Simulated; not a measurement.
# Hg3Sr3O6, a composed functional: a self-consistent calculation at fixed positions

Program: an electronic-structure code (development build), plane waves with its own PAW datasets. The cell is a known structure type with other elements put in, at an estimated volume, with no exact symmetry. It was generated, and needn't be a real material.

## Input

Lengths are in Å, energies in eV and positions fractional. Keys for the starting density, mixing and convergence are left out.

```yaml
crystal:
  lattice:
    - [3.78595961, -0.00053674, -0.00291773]
    - [-1.89344435, 3.26345964, -0.00794559]
    - [-0.01445522, -0.05379878, 18.71844276]
  atoms:
    - { symbol: Hg, position: [0.374533, 0.994602, 0.66443] }
    - { symbol: Hg, position: [0.002135, 0.375279, 0.335066] }
    - { symbol: Hg, position: [0.636867, 0.639654, 0.997289] }
    - { symbol: Sr, position: [0.370942, 0.995059, 0.164853] }
    - { symbol: Sr, position: [0.986921, 0.361332, 0.835178] }
    - { symbol: Sr, position: [0.630609, 0.628645, 0.499616] }
    - { symbol: O, position: [0.629255, 0.641852, 0.10464] }
    - { symbol: O, position: [0.378333, 0.01955, 0.767804] }
    - { symbol: O, position: [0.990908, 0.374773, 0.436686] }
    - { symbol: O, position: [0.6459, 0.648349, 0.895364] }
    - { symbol: O, position: [0.008424, 0.369703, 0.230106] }
    - { symbol: O, position: [0.38111, 0.007092, 0.566084] }
kpoints:
  mp_grid: { grid: [6, 6, 1], shift: [0.0, 0.0, 0.5] }
magnetization:
  spin_polarized: false
scf:
  occupations: { method: fermi_dirac }
  lower_state_search: "off"
hamiltonian:
  pseudopotentials: { kind: paw }
  xc: { exchange: rpw86, correlation: lda }
basis:
  ecutwfc: 420
```

## Result

- Free energy: -56334.2952 eV per cell, -4694.5246 eV per atom (its zero depends on the PAW datasets)
- Energy extrapolated to zero smearing: -56334.2952 eV per cell
- Valence electrons: 126
- k-points at the start of the run: 20
- Spin: not polarised

Electrons near each atom are the smooth valence density's integral over a sphere (radii in Å: Hg 1.40, Sr 1.40, O 0.95). The spheres may overlap, only waves up to 11 Å⁻¹ are summed, and the values aren't ionic charges.

| Atom | Electrons |
|---|---|
| Hg 1 | 19.08 |
| Hg 2 | 18.92 |
| Hg 3 | 18.87 |
| Sr 4 | 8.20 |
| Sr 5 | 8.18 |
| Sr 6 | 8.18 |
| O 7 | 5.69 |
| O 8 | 5.72 |
| O 9 | 5.76 |
| O 10 | 5.75 |
| O 11 | 5.70 |
| O 12 | 5.80 |

Long-wave Fourier components of the smooth valence density, as the integral over the cell of the density times exp(-iG·r), in electrons:

| h k l | d, Å | Re | Im |
|---|---|---|---|
| 0 0 1 | 18.718 | -0.34 | 0.38 |
| 0 0 2 | 9.359 | 0.73 | 0.30 |
| 0 0 3 | 6.239 | 16.2 | 1.00 |
| 0 0 4 | 4.679 | -2.32 | 1.31 |
| 0 0 5 | 3.744 | 1.08 | 1.04 |
| 1 -1 0 | 3.275 | -11.3 | 0.80 |
| 1 0 0 | 3.274 | -10.3 | 1.64 |
| 0 1 0 | 3.263 | -9.32 | 1.12 |
| 1 0 -1 | 3.228 | -20.5 | 40.6 |
| 1 -1 1 | 3.227 | 46.8 | 0.70 |
| 1 -1 -1 | 3.225 | 7.46 | 0.69 |
| 1 0 1 | 3.223 | -3.73 | -5.74 |
| 0 1 -1 | 3.218 | -2.49 | -5.43 |
| 0 1 1 | 3.212 | -20.8 | 40.9 |

This state isn't known to be the ground state.
